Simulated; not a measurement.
# Ti2P2, LDA +U: a self-consistent calculation at fixed positions

Program: an electronic-structure code (development build), plane waves with its own PAW datasets. The cell is a known structure type with other elements put in, at an estimated volume. It was generated, and needn't be a real material.

## Input

Lengths are in Å, energies in eV and positions fractional. Keys for the starting density, mixing and convergence are left out.

```yaml
crystal:
  lattice:
    - [2.76333946, 2.76333946, 0.0]
    - [-2.76333946, 2.76333946, 0.0]
    - [0.0, 0.0, 5.52667892]
  symmetry: { detect: false, time_reversal: true }
  atoms:
    - { symbol: Ti, position: [0.0, 0.0, 0.0], spin: 1.0 }
    - { symbol: Ti, position: [0.5, 0.5, 0.5], spin: 1.0 }
    - { symbol: P, position: [0.5, 0.0, 0.25] }
    - { symbol: P, position: [0.0, 0.5, 0.75] }
kpoints:
  mp_grid: { grid: [5, 5, 3], shift: [0.0, 0.0, 0.0] }
magnetization:
  spin_polarized: true
scf:
  occupations: { method: fermi_dirac, width: 0.0121 }
hamiltonian:
  pseudopotentials: { kind: paw }
  xc: lda
  hubbard:
    projectors: all-electron-ortho-atomic
    sites: [{ species: Ti, l: d, u_eff: 1.95 }]
basis:
  ecutwfc: 420
```

## Result

- Free energy: -6350.5786 eV per cell, -1587.6447 eV per atom (its zero depends on the PAW datasets)
- Energy extrapolated to zero smearing: -6350.5781 eV per cell
- Valence electrons: 34
- k-points at the start of the run: 38
- Spin: collinear
- Total spin moment of the cell: about -0.3 μB

Electrons near each atom are the smooth valence density's integral over a sphere (radii in Å: Ti 1.40, P 1.39). The spheres may overlap, only waves up to 11 Å⁻¹ are summed, and the values aren't ionic charges. The spin moments are the program's own, from other spheres that don't overlap.

| Atom | Electrons | Spin moment, μB |
|---|---|---|
| Ti 1 | 10.97 | -0.12 |
| Ti 2 | 10.97 | -0.12 |
| P 3 | 4.82 | 0.01 |
| P 4 | 4.82 | 0.01 |

Long-wave Fourier components of the smooth valence density, as its integral over the cell times exp(-iG·r), in electrons:

| h k l | d, Å | Re | Im |
|---|---|---|---|
| 0 1 1 | 3.191 | 15.1 | -4.16 |
| 0 1 -1 | 3.191 | 15.1 | 4.16 |
| 1 0 1 | 3.191 | 15.1 | 4.16 |
| 1 0 -1 | 3.191 | 15.1 | -4.16 |
| 0 0 2 | 2.763 | 10.5 | 0.00 |
| 1 1 0 | 2.763 | 10.5 | 0.00 |
| 1 -1 0 | 2.763 | 10.5 | 0.00 |
| 0 2 0 | 1.954 | 9.97 | 0.00 |
| 1 1 2 | 1.954 | 9.96 | 0.00 |
| 1 1 -2 | 1.954 | 9.96 | 0.00 |
| 1 -1 2 | 1.954 | 9.96 | 0.00 |
| 1 -1 -2 | 1.954 | 9.96 | 0.00 |
| 2 0 0 | 1.954 | 9.97 | 0.00 |
| 0 1 3 | 1.666 | 7.28 | -0.24 |

This state isn't known to be the ground state.
